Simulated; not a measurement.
# Ti4Sn2O8, PBE +U: a self-consistent calculation at fixed positions

Program: an electronic-structure code (development build), plane waves with its own PAW datasets. The cell is a known structure type with other elements put in, at an estimated volume. It was generated, and needn't be a real material.

## Input

Lengths are in Å, energies in eV and positions fractional. Keys for the starting density, mixing and convergence are left out.

```yaml
crystal:
  lattice:
    - [0.0, 4.46342719, 4.46342719]
    - [4.46342719, 0.0, 4.46342719]
    - [4.46342719, 4.46342719, 0.0]
  atoms:
    - { symbol: Ti, position: [0.625, 0.625, 0.625], spin: 1.0 }
    - { symbol: Ti, position: [0.125, 0.625, 0.625], spin: 1.0 }
    - { symbol: Ti, position: [0.625, 0.625, 0.125], spin: -1.0 }
    - { symbol: Ti, position: [0.625, 0.125, 0.625], spin: -1.0 }
    - { symbol: Sn, position: [0.0, 0.0, 0.0] }
    - { symbol: Sn, position: [0.25, 0.25, 0.25] }
    - { symbol: O, position: [0.3654, 0.3654, 0.3654] }
    - { symbol: O, position: [0.3462, 0.8846, 0.8846] }
    - { symbol: O, position: [0.3654, 0.3654, 0.9038] }
    - { symbol: O, position: [0.8846, 0.3462, 0.8846] }
    - { symbol: O, position: [0.9038, 0.3654, 0.3654] }
    - { symbol: O, position: [0.8846, 0.8846, 0.8846] }
    - { symbol: O, position: [0.3654, 0.9038, 0.3654] }
    - { symbol: O, position: [0.8846, 0.8846, 0.3462] }
kpoints:
  mp_grid: { grid: [4, 4, 4], shift: [0.0, 0.0, 0.0] }
magnetization:
  spin_polarized: true
scf:
  occupations: { method: gaussian, width: 0.0191 }
hamiltonian:
  pseudopotentials: { kind: paw }
  xc: pbe
  hubbard:
    projectors: all-electron-ortho-atomic
    sites: [{ species: Ti, l: d, u_eff: 4.99 }]
basis:
  ecutwfc: 420
```

## Result

- Free energy: -26577.9276 eV per cell, -1898.4234 eV per atom (its zero depends on the PAW datasets)
- Energy extrapolated to zero smearing: -26577.9276 eV per cell
- Valence electrons: 124
- k-points at the start of the run: 36 (the crystal's symmetry wasn't imposed)
- Spin: collinear
- Total spin moment of the cell: about 0.0 μB

Electrons near each atom are the smooth valence density's integral over a sphere (radii in Å: Ti 1.40, Sn 1.40, O 0.95). The spheres may overlap, only waves up to 11 Å⁻¹ are summed, and the values aren't ionic charges. The spin moments are the program's own, from other spheres that don't overlap.

| Atom | Electrons | Spin moment, μB |
|---|---|---|
| Ti 1 | 10.70 | 1.45 |
| Ti 2 | 10.70 | 1.46 |
| Ti 3 | 10.70 | -1.46 |
| Ti 4 | 10.70 | -1.46 |
| Sn 5 | 14.30 | 0.00 |
| Sn 6 | 14.30 | 0.00 |
| O 7 | 5.85 | 0.01 |
| O 8 | 5.85 | 0.00 |
| O 9 | 5.85 | 0.00 |
| O 10 | 5.85 | 0.00 |
| O 11 | 5.85 | 0.00 |
| O 12 | 5.85 | 0.01 |
| O 13 | 5.85 | 0.00 |
| O 14 | 5.85 | 0.00 |

Long-wave Fourier components of the smooth valence density, as its integral over the cell times exp(-iG·r), in electrons:

| h k l | d, Å | Re | Im |
|---|---|---|---|
| 0 0 1 | 5.154 | 0.10 | -0.10 |
| 0 1 0 | 5.154 | 0.13 | -0.13 |
| 1 0 0 | 5.154 | 0.11 | -0.11 |
| 1 1 1 | 5.154 | 0.12 | 0.12 |
| 1 1 0 | 4.463 | 0.00 | 0.03 |
| 1 2 1 | 3.156 | 17.4 | 0.00 |
| 2 1 1 | 3.156 | 17.3 | 0.00 |
| 0 1 -1 | 3.156 | 17.3 | 0.00 |
| 1 0 -1 | 3.156 | 17.4 | 0.00 |
| 1 1 2 | 3.156 | 17.4 | 0.00 |
| 1 -1 0 | 3.156 | 17.4 | 0.00 |
| 1 1 -1 | 2.692 | 17.6 | -17.6 |
| 1 2 0 | 2.692 | 17.6 | 17.6 |
| 1 2 2 | 2.692 | 17.5 | -17.5 |

This state isn't known to be the ground state.
